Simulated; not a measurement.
# CsYBr3, LDA: a self-consistent calculation at fixed positions

Program: an electronic-structure code (development build), plane waves with its own PAW datasets. The cell is a known structure type with other elements put in, then strained and with its atoms displaced. It was generated, and needn't be a real material.

## Input

Lengths are in Å, energies in eV and positions fractional. Keys for the starting density, mixing and convergence are left out.

```yaml
crystal:
  lattice:
    - [5.320824, -0.054531, -0.0222]
    - [-0.054531, 5.319652, -0.010537]
    - [-0.0222, -0.010537, 5.602158]
  atoms:
    - { symbol: Cs, position: [0.012554, 0.987774, 0.975667] }
    - { symbol: "Y", position: [0.518587, 0.522061, 0.509906] }
    - { symbol: Br, position: [0.962084, 0.482622, 0.51803] }
    - { symbol: Br, position: [0.500084, 0.025879, 0.497017] }
    - { symbol: Br, position: [0.543714, 0.519521, 0.98541] }
kpoints:
  mp_grid: { grid: [4, 4, 3], shift: [0.5, 0.5, 0.5] }
magnetization:
  spin_polarized: false
scf:
  occupations: { method: fermi_dirac }
  lower_state_search: "off"
hamiltonian:
  pseudopotentials: { kind: paw }
  xc: lda
basis:
  ecutwfc: 420
```

## Result

- Free energy: -17339.6670 eV per cell, -3467.9334 eV per atom (its zero depends on the PAW datasets)
- Energy extrapolated to zero smearing: -17339.6109 eV per cell
- Valence electrons: 41
- k-points at the start of the run: 24
- Spin: not polarised

Electrons near each atom are the smooth valence density's integral over a sphere (radii in Å: Cs 1.40, Y 1.40, Br 1.40). The spheres may overlap, only waves up to 11 Å⁻¹ are summed, and the values aren't ionic charges.

| Atom | Electrons |
|---|---|
| Cs 1 | 6.67 |
| Y 2 | 9.24 |
| Br 3 | 6.27 |
| Br 4 | 6.20 |
| Br 5 | 6.15 |

Long-wave Fourier components of the smooth valence density, as its integral over the cell times exp(-iG·r), in electrons:

| h k l | d, Å | Re | Im |
|---|---|---|---|
| 0 0 1 | 5.602 | -7.75 | 2.53 |
| 1 0 0 | 5.320 | -7.50 | 3.22 |
| 0 1 0 | 5.319 | -7.51 | 0.83 |
| 1 0 -1 | 3.873 | 7.49 | -1.44 |
| 0 1 -1 | 3.865 | 7.11 | 1.70 |
| 0 1 1 | 3.849 | 6.83 | 0.36 |
| 1 0 1 | 3.842 | 7.01 | -0.61 |
| 1 -1 0 | 3.800 | 6.96 | -2.38 |
| 1 1 0 | 3.723 | 6.58 | -3.94 |
| 1 -1 -1 | 3.150 | 6.73 | -0.98 |
| 1 -1 1 | 3.141 | 6.99 | 0.71 |
| 1 1 -1 | 3.113 | 6.22 | -0.05 |
| 1 1 1 | 3.089 | 6.76 | 1.59 |
| 0 0 2 | 2.801 | 14.7 | 0.14 |

This state isn't known to be the ground state.
